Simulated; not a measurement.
# Ir2Cs4F11, PBE: a self-consistent calculation at fixed positions

Program: an electronic-structure code (development build), plane waves with its own PAW datasets. The cell is a crystal's, with a point defect. It was generated, and needn't be a real material.

## Input

Lengths are in Å, energies in eV and positions fractional. Keys for the starting density, mixing and convergence are left out.

```yaml
crystal:
  lattice:
    - [6.054086, -0.108739, -0.033973]
    - [-3.121214, 5.358859, -0.053611]
    - [-0.054517, -0.130815, 9.819917]
  atoms:
    - { symbol: Ir, position: [0.987492, 0.005301, 0.254726] }
    - { symbol: Ir, position: [0.995955, 0.994114, 0.751747] }
    - { symbol: Cs, position: [0.668218, 0.320716, 0.099018] }
    - { symbol: Cs, position: [0.657713, 0.318365, 0.605056] }
    - { symbol: Cs, position: [0.349023, 0.673653, 0.39435] }
    - { symbol: Cs, position: [0.33229, 0.660053, 0.910099] }
    - { symbol: F, position: [0.157648, 0.312088, 0.131221] }
    - { symbol: F, position: [0.702331, 0.851122, 0.141523] }
    - { symbol: F, position: [0.676502, 0.84243, 0.644627] }
    - { symbol: F, position: [0.16085, 0.845265, 0.140507] }
    - { symbol: F, position: [0.145495, 0.868578, 0.645579] }
    - { symbol: F, position: [0.30497, 0.168454, 0.349849] }
    - { symbol: F, position: [0.297259, 0.159325, 0.858152] }
    - { symbol: F, position: [0.84554, 0.694957, 0.346489] }
    - { symbol: F, position: [0.840023, 0.706598, 0.856414] }
    - { symbol: F, position: [0.864131, 0.15204, 0.357431] }
    - { symbol: F, position: [0.841718, 0.135103, 0.856095] }
kpoints:
  mp_grid: { grid: [4, 4, 2], shift: [0.0, 0.5, 0.0] }
magnetization:
  spin_polarized: false
scf:
  occupations: { method: fermi_dirac }
  lower_state_search: "off"
hamiltonian:
  pseudopotentials: { kind: paw }
  xc: pbe
total_charge: -2
basis:
  ecutwfc: 420
```

## Result

- Free energy: -55432.8733 eV per cell, -3260.7573 eV per atom (its zero depends on the PAW datasets)
- Energy extrapolated to zero smearing: -55432.8024 eV per cell
- Valence electrons: 149
- k-points at the start of the run: 16
- Spin: not polarised

Electrons near each atom are the smooth valence density's integral over a sphere (radii in Å: Ir 1.40, Cs 1.40, F 0.96). The spheres may overlap, only waves up to 11 Å⁻¹ are summed, and the values aren't ionic charges.

| Atom | Electrons |
|---|---|
| Ir 1 | 17.38 |
| Ir 2 | 17.34 |
| Cs 3 | 6.75 |
| Cs 4 | 6.74 |
| Cs 5 | 6.75 |
| Cs 6 | 6.75 |
| F 7 | 6.72 |
| F 8 | 6.84 |
| F 9 | 6.77 |
| F 10 | 6.71 |
| F 11 | 6.86 |
| F 12 | 6.81 |
| F 13 | 6.81 |
| F 14 | 6.78 |
| F 15 | 6.81 |
| F 16 | 6.90 |
| F 17 | 6.81 |

Long-wave Fourier components of the smooth valence density, as its integral over the cell times exp(-iG·r), in electrons:

| h k l | d, Å | Re | Im |
|---|---|---|---|
| 0 0 1 | 9.817 | 5.93 | -5.57 |
| 1 -1 0 | 5.338 | 36.3 | -1.45 |
| 0 1 0 | 5.301 | 40.8 | 5.38 |
| 1 0 0 | 5.176 | 32.3 | 6.29 |
| 0 0 2 | 4.908 | -36.4 | 6.44 |
| 0 1 -1 | 4.718 | 2.99 | -6.27 |
| 1 -1 1 | 4.696 | 7.11 | 1.85 |
| 1 -1 -1 | 4.684 | -3.85 | 5.05 |
| 1 0 -1 | 4.623 | 6.43 | -0.59 |
| 0 1 1 | 4.612 | -6.69 | 0.36 |
| 1 0 1 | 4.535 | -1.32 | -6.57 |
| 0 1 -2 | 3.651 | -37.8 | -0.52 |
| 1 -1 2 | 3.619 | -33.3 | 8.64 |
| 1 -1 -2 | 3.608 | -26.4 | -5.26 |

This state isn't known to be the ground state.
